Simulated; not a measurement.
# O8Ag2La2Ti2, PBEsol: a self-consistent calculation at fixed positions

Program: an electronic-structure code (development build), plane waves with its own PAW datasets. The cell is disordered. It was generated, and needn't be a real material.

## Input

Lengths are in Å, energies in eV and positions fractional. Keys for the starting density, mixing and convergence are left out.

```yaml
crystal:
  lattice:
    - [6.492383, 1.013009, 0.464499]
    - [0.619804, 5.718188, -0.338052]
    - [0.071868, 0.176071, 5.15223]
  atoms:
    - { symbol: O, position: [0.423345, 0.377212, 0.744029] }
    - { symbol: O, position: [0.481891, 0.969285, 0.690624] }
    - { symbol: O, position: [0.098169, 0.57533, 0.417745] }
    - { symbol: O, position: [0.606783, 0.531058, 0.755393] }
    - { symbol: Ag, position: [0.651084, 0.513294, 0.33701] }
    - { symbol: Ag, position: [0.40423, 0.204343, 0.374674] }
    - { symbol: La, position: [0.946013, 0.25859, 0.879129] }
    - { symbol: La, position: [0.281712, 0.747856, 0.046249] }
    - { symbol: Ti, position: [0.816567, 0.981264, 0.424231] }
    - { symbol: Ti, position: [0.744701, 0.809076, 0.933431] }
    - { symbol: O, position: [0.286547, 0.768534, 0.53689] }
    - { symbol: O, position: [0.147306, 0.04131, 0.464729] }
    - { symbol: O, position: [0.45622, 0.151361, 0.95614] }
    - { symbol: O, position: [0.048225, 0.766673, 0.678529] }
kpoints:
  mp_grid: { grid: [3, 3, 4], shift: [0.5, 0.0, 0.0] }
magnetization:
  spin_polarized: false
scf:
  occupations: { method: fermi_dirac }
  lower_state_search: "off"
hamiltonian:
  pseudopotentials: { kind: paw }
  xc: pbesol
basis:
  ecutwfc: 420
```

## Result

- Free energy: -36784.2321 eV per cell, -2627.4452 eV per atom (its zero depends on the PAW datasets)
- Energy extrapolated to zero smearing: -36784.0559 eV per cell
- Valence electrons: 132
- k-points at the start of the run: 19
- Spin: not polarised

Electrons near each atom are the smooth valence density's integral over a sphere (radii in Å: O 0.95, Ag 1.40, La 1.40, Ti 1.40). The spheres may overlap, only waves up to 11 Å⁻¹ are summed, and the values aren't ionic charges.

| Atom | Electrons |
|---|---|
| O 1 | 5.50 |
| O 2 | 5.52 |
| O 3 | 5.45 |
| O 4 | 5.58 |
| Ag 5 | 18.19 |
| Ag 6 | 18.32 |
| La 7 | 8.26 |
| La 8 | 8.29 |
| Ti 9 | 10.77 |
| Ti 10 | 10.91 |
| O 11 | 5.50 |
| O 12 | 5.56 |
| O 13 | 5.50 |
| O 14 | 5.59 |

Long-wave Fourier components of the smooth valence density, as its integral over the cell times exp(-iG·r), in electrons:

| h k l | d, Å | Re | Im |
|---|---|---|---|
| 1 0 0 | 6.339 | -22.2 | 2.83 |
| 0 1 0 | 5.566 | 2.03 | 1.92 |
| 0 0 1 | 5.129 | -21.5 | -3.75 |
| 1 1 0 | 4.847 | 1.19 | 6.10 |
| 1 0 1 | 4.195 | 4.19 | 13.3 |
| 0 1 -1 | 3.865 | 7.24 | 0.13 |
| 1 0 -1 | 3.808 | 0.39 | 2.16 |
| 1 -1 0 | 3.733 | 14.1 | -22.1 |
| 0 1 1 | 3.685 | -9.15 | 10.6 |
| 1 1 1 | 3.584 | -7.02 | -5.81 |
| 1 1 -1 | 3.465 | -4.81 | -4.97 |
| 2 0 0 | 3.170 | -1.12 | 3.02 |
| 1 -1 1 | 3.156 | -14.8 | 8.31 |
| 2 1 0 | 3.122 | 18.7 | 1.74 |

This state isn't known to be the ground state.
